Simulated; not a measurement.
# Li4I4MgSnNi2, r2SCAN: a self-consistent calculation at fixed positions

Program: an electronic-structure code (development build), plane waves with its own PAW datasets. The cell is a stack of two films. It was generated, and needn't be a real material.

## Input

Lengths are in Å, energies in eV and positions fractional. Keys for the starting density, mixing and convergence are left out.

```yaml
crystal:
  lattice:
    - [4.368233, -0.001533, 0.007041]
    - [2.182789, 3.811849, 0.042441]
    - [0.029637, 0.189162, 18.244425]
  atoms:
    - { symbol: Li, position: [0.685266, 0.903896, 0.141349] }
    - { symbol: Li, position: [0.41064, 0.509877, 0.334863] }
    - { symbol: Li, position: [0.063472, 0.210459, 0.516603] }
    - { symbol: Li, position: [0.732918, 0.855425, 0.708708] }
    - { symbol: I, position: [0.366613, 0.548496, 0.049682] }
    - { symbol: I, position: [0.068986, 0.222095, 0.237582] }
    - { symbol: I, position: [0.695828, 0.881496, 0.426458] }
    - { symbol: I, position: [0.368536, 0.532801, 0.608066] }
    - { symbol: Mg, position: [0.812087, 0.814129, 0.914071] }
    - { symbol: Sn, position: [0.142346, 0.177756, 0.816963] }
    - { symbol: Ni, position: [0.446112, 0.520702, 0.868979] }
    - { symbol: Ni, position: [0.131859, 0.178898, 0.968136] }
kpoints:
  mp_grid: { grid: [5, 5, 1], shift: [0.0, 0.0, 0.0] }
magnetization:
  spin_polarized: false
scf:
  occupations: { method: methfessel_paxton, width: 0.0638 }
  lower_state_search: "off"
hamiltonian:
  pseudopotentials: { kind: paw }
  xc: r2scan
basis:
  ecutwfc: 500
```

## Result

- Free energy: -50596.7560 eV per cell, -4216.3963 eV per atom (its zero depends on the PAW datasets)
- Energy extrapolated to zero smearing: -50596.7563 eV per cell
- Valence electrons: 140
- k-points at the start of the run: 13
- Spin: not polarised

Electrons near each atom are the smooth valence density's integral over a sphere (radii in Å: Li 1.40, I 1.40, Mg 1.40, Sn 1.40, Ni 1.38). The spheres may overlap, only waves up to 11 Å⁻¹ are summed, and the values aren't ionic charges.

| Atom | Electrons |
|---|---|
| Li 1 | 2.38 |
| Li 2 | 2.37 |
| Li 3 | 2.40 |
| Li 4 | 2.32 |
| I 5 | 15.12 |
| I 6 | 15.14 |
| I 7 | 15.15 |
| I 8 | 15.14 |
| Mg 9 | 9.04 |
| Sn 10 | 12.25 |
| Ni 11 | 17.51 |
| Ni 12 | 17.40 |

Long-wave Fourier components of the smooth valence density, as its integral over the cell times exp(-iG·r), in electrons:

| h k l | d, Å | Re | Im |
|---|---|---|---|
| 0 0 1 | 18.241 | 29.6 | 13.9 |
| 0 0 2 | 9.121 | 19.0 | 25.4 |
| 0 0 3 | 6.080 | -2.40 | 24.2 |
| 0 0 4 | 4.560 | -9.50 | 4.05 |
| 0 1 0 | 3.812 | -12.1 | -9.99 |
| 1 0 0 | 3.791 | -5.14 | -26.1 |
| 1 1 0 | 3.789 | 3.97 | -5.91 |
| 0 1 1 | 3.747 | -11.0 | -26.3 |
| 1 1 1 | 3.719 | 3.28 | -2.04 |
| 1 0 -1 | 3.718 | -3.48 | -10.2 |
| 0 1 -1 | 3.716 | -4.22 | -1.44 |
| 1 0 1 | 3.707 | 17.6 | -32.1 |
| 1 1 -1 | 3.700 | 13.4 | -25.9 |
| 0 0 5 | 3.648 | 19.7 | -30.3 |

This state isn't known to be the ground state.
